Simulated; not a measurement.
# Nb2Ru2, PBE: a self-consistent calculation at fixed positions

Program: an electronic-structure code (development build), plane waves with its own PAW datasets. The cell is strained, with displaced atoms. It was generated, and needn't be a real material.

## Input

Lengths are in Å, energies in eV and positions fractional. Keys for the starting density, mixing and convergence are left out.

```yaml
crystal:
  lattice:
    - [3.042259, 0.010919, -3.422114]
    - [0.028126, 3.093042, 0.015273]
    - [3.024843, 0.045333, 3.406656]
  atoms:
    - { symbol: Nb, position: [0.006051, 0.996317, 0.0029] }
    - { symbol: Nb, position: [0.511471, 0.048386, 0.480567] }
    - { symbol: Ru, position: [0.996402, 0.495416, 0.520828] }
    - { symbol: Ru, position: [0.528553, 0.505415, 0.034913] }
kpoints:
  mp_grid: { grid: [4, 6, 4], shift: [0.5, 0.0, 0.0] }
magnetization:
  spin_polarized: false
scf:
  occupations: { method: fermi_dirac }
  lower_state_search: "off"
hamiltonian:
  pseudopotentials: { kind: paw }
  xc: pbe
basis:
  ecutwfc: 420
```

## Result

- Free energy: -20862.5127 eV per cell, -5215.6282 eV per atom (its zero depends on the PAW datasets)
- Energy extrapolated to zero smearing: -20862.4445 eV per cell
- Valence electrons: 58
- k-points at the start of the run: 48
- Spin: not polarised

Electrons near each atom are the smooth valence density's integral over a sphere (radii in Å: Nb 1.40, Ru 1.40). The spheres may overlap, only waves up to 11 Å⁻¹ are summed, and the values aren't ionic charges.

| Atom | Electrons |
|---|---|
| Nb 1 | 11.47 |
| Nb 2 | 11.55 |
| Ru 3 | 15.34 |
| Ru 4 | 15.39 |

Long-wave Fourier components of the smooth valence density, as its integral over the cell times exp(-iG·r), in electrons:

| h k l | d, Å | Re | Im |
|---|---|---|---|
| 1 0 0 | 4.547 | 0.22 | 2.89 |
| 0 0 1 | 4.523 | -0.13 | -2.46 |
| 1 0 -1 | 3.414 | -6.07 | -3.78 |
| 0 1 0 | 3.092 | -6.22 | -1.92 |
| 1 0 1 | 3.033 | -5.01 | 4.87 |
| 0 1 1 | 2.578 | 0.29 | 2.30 |
| 1 1 0 | 2.566 | 0.21 | -0.18 |
| 1 -1 0 | 2.549 | 0.05 | -2.75 |
| 0 1 -1 | 2.529 | 0.52 | 2.28 |
| 1 -1 -1 | 2.304 | 23.6 | 1.73 |
| 1 1 -1 | 2.281 | 22.6 | -0.88 |
| 2 0 0 | 2.273 | 22.7 | -3.15 |
| 0 0 2 | 2.262 | 22.0 | -3.80 |
| 1 1 1 | 2.186 | 21.1 | -4.54 |

This state isn't known to be the ground state.
